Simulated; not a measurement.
# Fe2F4, r2SCAN: a self-consistent calculation at fixed positions

Program: an electronic-structure code (development build), plane waves with its own PAW datasets. The cell is strained, with displaced atoms. It was generated, and needn't be a real material.

## Input

Lengths are in Å, energies in eV and positions fractional. Keys for the starting density, mixing and convergence are left out.

```yaml
crystal:
  lattice:
    - [4.690383, -0.017556, -0.024279]
    - [-0.017556, 4.674829, 0.04275]
    - [-0.017107, 0.030121, 3.271011]
  atoms:
    - { symbol: Fe, position: [0.99556, 0.006256, 0.97321], spin: 4.0 }
    - { symbol: Fe, position: [0.496504, 0.465342, 0.501689], spin: -4.0 }
    - { symbol: F, position: [0.294581, 0.332414, 0.049459] }
    - { symbol: F, position: [0.185491, 0.796247, 0.472394] }
    - { symbol: F, position: [0.696534, 0.694708, 0.993972] }
    - { symbol: F, position: [0.767164, 0.206168, 0.47734] }
kpoints:
  mp_grid: { grid: [4, 4, 6], shift: [0.5, 0.0, 0.0] }
magnetization:
  spin_polarized: true
scf:
  occupations: { method: fermi_dirac, width: 0.0824 }
hamiltonian:
  pseudopotentials: { kind: paw }
  xc: r2scan
basis:
  ecutwfc: 500
```

## Result

- Free energy: -12212.7259 eV per cell, -2035.4543 eV per atom (its zero depends on the PAW datasets)
- Energy extrapolated to zero smearing: -12212.7232 eV per cell
- Valence electrons: 60
- k-points at the start of the run: 48
- Spin: collinear
- Total spin moment of the cell: about 0.0 μB

Electrons near each atom are the smooth valence density's integral over a sphere (radii in Å: Fe 1.40, F 0.96). The spheres may overlap, only waves up to 11 Å⁻¹ are summed, and the values aren't ionic charges. The spin moments are the program's own, from other spheres that don't overlap.

| Atom | Electrons | Spin moment, μB |
|---|---|---|
| Fe 1 | 15.20 | 3.41 |
| Fe 2 | 15.99 | -3.18 |
| F 3 | 6.81 | -0.03 |
| F 4 | 6.75 | 0.03 |
| F 5 | 6.75 | 0.00 |
| F 6 | 6.82 | -0.04 |

Long-wave Fourier components of the smooth valence density, as the integral over the cell of the density times exp(-iG·r), in electrons:

| h k l | d, Å | Re | Im |
|---|---|---|---|
| 1 0 0 | 4.690 | -0.69 | 0.45 |
| 0 1 0 | 4.674 | -1.48 | -2.93 |
| 1 -1 0 | 3.323 | 25.1 | -1.82 |
| 1 1 0 | 3.299 | 26.2 | 4.76 |
| 0 0 1 | 3.271 | -0.34 | -1.26 |
| 0 1 1 | 2.703 | 12.5 | 4.47 |
| 1 0 -1 | 2.696 | 17.4 | -1.33 |
| 1 0 1 | 2.670 | 13.6 | 1.87 |
| 0 1 -1 | 2.657 | 15.0 | 0.60 |
| 1 -1 -1 | 2.355 | 16.8 | 3.06 |
| 2 0 0 | 2.345 | 4.05 | -1.83 |
| 0 2 0 | 2.337 | 4.68 | 4.50 |
| 1 1 1 | 2.329 | -14.2 | -2.29 |
| 1 1 -1 | 2.316 | -16.8 | -4.58 |

This state isn't known to be the ground state.
